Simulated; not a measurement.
# Ta6Al2Cr4, a composed functional: a self-consistent calculation at fixed positions

Program: an electronic-structure code (development build), plane waves with its own PAW datasets. The cell is a known structure type with other elements put in, at an estimated volume. It was generated, and needn't be a real material.

## Input

Lengths are in Å, energies in eV and positions fractional. Keys for the starting density, mixing and convergence are left out.

```yaml
crystal:
  lattice:
    - [3.276004, 0.0, 0.0]
    - [-1.638002, 2.837108, 0.0]
    - [0.0, 0.0, 20.28747]
  atoms:
    - { symbol: Ta, position: [0.6667, 0.3333, 0.63423] }
    - { symbol: Ta, position: [0.3334, 0.6667, 0.13423] }
    - { symbol: Ta, position: [0.6667, 0.3333, 0.86577] }
    - { symbol: Ta, position: [0.3333, 0.6666, 0.36577] }
    - { symbol: Ta, position: [0.0, 0.0, 0.5] }
    - { symbol: Ta, position: [0.0, 0.0, 0.0] }
    - { symbol: Al, position: [0.0, 0.0, 0.75] }
    - { symbol: Al, position: [0.0, 0.0, 0.25] }
    - { symbol: Cr, position: [0.3333, 0.6667, 0.5675] }
    - { symbol: Cr, position: [0.6666, 0.3333, 0.0675] }
    - { symbol: Cr, position: [0.3333, 0.6667, 0.9325] }
    - { symbol: Cr, position: [0.6667, 0.3334, 0.4325] }
kpoints:
  mp_grid: { grid: [6, 6, 1], shift: [0.0, 0.0, 0.5] }
magnetization:
  spin_polarized: false
scf:
  occupations: { method: fermi_dirac }
  lower_state_search: "off"
hamiltonian:
  pseudopotentials: { kind: paw }
  xc:
    exchange: { pbe: { weight: 1.0, kappa: 1.227, mu: 0.2041 } }
    correlation: pbesol
basis:
  ecutwfc: 420
```

## Result

- Free energy: -74177.3907 eV per cell, -6181.4492 eV per atom (its zero depends on the PAW datasets)
- Energy extrapolated to zero smearing: -74177.2090 eV per cell
- Valence electrons: 140
- k-points at the start of the run: 13
- Spin: not polarised

Electrons near each atom are the smooth valence density's integral over a sphere (radii in Å: Ta 1.40, Al 1.40, Cr 1.40). The spheres may overlap, only waves up to 11 Å⁻¹ are summed, and the values aren't ionic charges.

| Atom | Electrons |
|---|---|
| Ta 1 | 11.55 |
| Ta 2 | 11.55 |
| Ta 3 | 11.55 |
| Ta 4 | 11.55 |
| Ta 5 | 12.12 |
| Ta 6 | 12.12 |
| Al 7 | 1.93 |
| Al 8 | 1.93 |
| Cr 9 | 14.88 |
| Cr 10 | 14.88 |
| Cr 11 | 14.88 |
| Cr 12 | 14.88 |

Long-wave Fourier components of the smooth valence density, as its integral over the cell times exp(-iG·r), in electrons:

| h k l | d, Å | Re | Im |
|---|---|---|---|
| 0 0 2 | 10.144 | 49.1 | 0.00 |
| 0 0 4 | 5.072 | -21.7 | 0.00 |
| 0 0 6 | 3.381 | -10.1 | 0.00 |
| 1 0 0 | 2.837 | -17.4 | 0.00 |
| 0 1 0 | 2.837 | -17.4 | 0.00 |
| 1 -1 0 | 2.837 | -17.4 | 0.00 |
| 1 0 1 | 2.810 | -2.64 | 0.00 |
| 1 0 -1 | 2.810 | 2.63 | -0.01 |
| 0 1 1 | 2.810 | 2.64 | 0.00 |
| 0 1 -1 | 2.810 | -2.63 | -0.01 |
| 1 -1 1 | 2.810 | 2.63 | -0.01 |
| 1 -1 -1 | 2.810 | -2.63 | 0.01 |
| 1 0 2 | 2.732 | 0.78 | 0.00 |
| 1 0 -2 | 2.732 | 0.78 | -0.01 |

This state isn't known to be the ground state.
